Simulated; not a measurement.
# Rb4Se6Ge2, a composed functional: a self-consistent calculation at fixed positions

Program: an electronic-structure code (development build), plane waves with its own PAW datasets. The cell is strained, with displaced atoms. It was generated, and needn't be a real material.

## Input

Lengths are in Å, energies in eV and positions fractional. Keys for the starting density, mixing and convergence are left out.

```yaml
crystal:
  lattice:
    - [-0.000642, 7.208238, 0.011415]
    - [6.958445, -3.604744, 0.018293]
    - [-1.332152, 3.591055, -8.295732]
  atoms:
    - { symbol: Rb, position: [0.818839, 0.464404, 0.834069] }
    - { symbol: Rb, position: [0.177439, 0.56418, 0.190131] }
    - { symbol: Se, position: [0.112126, 0.84075, 0.608386] }
    - { symbol: Se, position: [0.877304, 0.194011, 0.40645] }
    - { symbol: Ge, position: [0.130036, 0.035698, 0.788551] }
    - { symbol: Ge, position: [0.868526, 0.931212, 0.193081] }
    - { symbol: Se, position: [0.294688, 0.008529, 0.008058] }
    - { symbol: Se, position: [0.701803, 0.00898, 0.00625] }
    - { symbol: Rb, position: [0.639154, 0.800331, 0.595338] }
    - { symbol: Rb, position: [0.410566, 0.205485, 0.372292] }
    - { symbol: Se, position: [0.282634, 0.349927, 0.774723] }
    - { symbol: Se, position: [0.715668, 0.642647, 0.200673] }
kpoints:
  mp_grid: { grid: [3, 3, 2], shift: [0.0, 0.5, 0.0] }
magnetization:
  spin_polarized: false
scf:
  occupations: { method: fermi_dirac }
  lower_state_search: "off"
hamiltonian:
  pseudopotentials: { kind: paw }
  xc: { exchange: r2scan, correlation: pbesol }
basis:
  ecutwfc: 500
```

## Result

- Free energy: -54667.6840 eV per cell, -4555.6403 eV per atom (its zero depends on the PAW datasets)
- Energy extrapolated to zero smearing: -54667.6804 eV per cell
- Valence electrons: 160
- k-points at the start of the run: 10
- Spin: not polarised

Electrons near each atom are the smooth valence density's integral over a sphere (radii in Å: Rb 1.40, Se 1.40, Ge 1.40). The spheres may overlap, only waves up to 11 Å⁻¹ are summed, and the values aren't ionic charges.

| Atom | Electrons |
|---|---|
| Rb 1 | 7.46 |
| Rb 2 | 7.45 |
| Se 3 | 15.71 |
| Se 4 | 15.06 |
| Ge 5 | 13.75 |
| Ge 6 | 13.23 |
| Se 7 | 14.90 |
| Se 8 | 14.90 |
| Rb 9 | 7.47 |
| Rb 10 | 7.48 |
| Se 11 | 15.18 |
| Se 12 | 15.44 |

Long-wave Fourier components of the smooth valence density, as its integral over the cell times exp(-iG·r), in electrons:

| h k l | d, Å | Re | Im |
|---|---|---|---|
| 0 0 1 | 8.297 | 15.6 | -0.97 |
| 0 1 0 | 6.867 | 39.0 | -0.01 |
| 1 0 0 | 6.117 | 19.5 | 2.42 |
| 1 -1 1 | 6.109 | 18.2 | 1.57 |
| 1 -1 0 | 5.819 | 27.7 | -5.86 |
| 1 0 1 | 5.806 | 27.4 | 4.26 |
| 0 1 -1 | 5.768 | 2.48 | 0.44 |
| 0 1 1 | 4.914 | 21.5 | 4.53 |
| 1 0 -1 | 4.351 | -48.1 | -2.02 |
| 1 -1 2 | 4.339 | -47.7 | -4.65 |
| 0 0 2 | 4.148 | -12.6 | -7.27 |
| 1 -1 -1 | 4.038 | -11.9 | -6.02 |
| 1 0 2 | 4.027 | -10.9 | 5.19 |
| 1 1 0 | 3.883 | -2.03 | 0.74 |

This state isn't known to be the ground state.
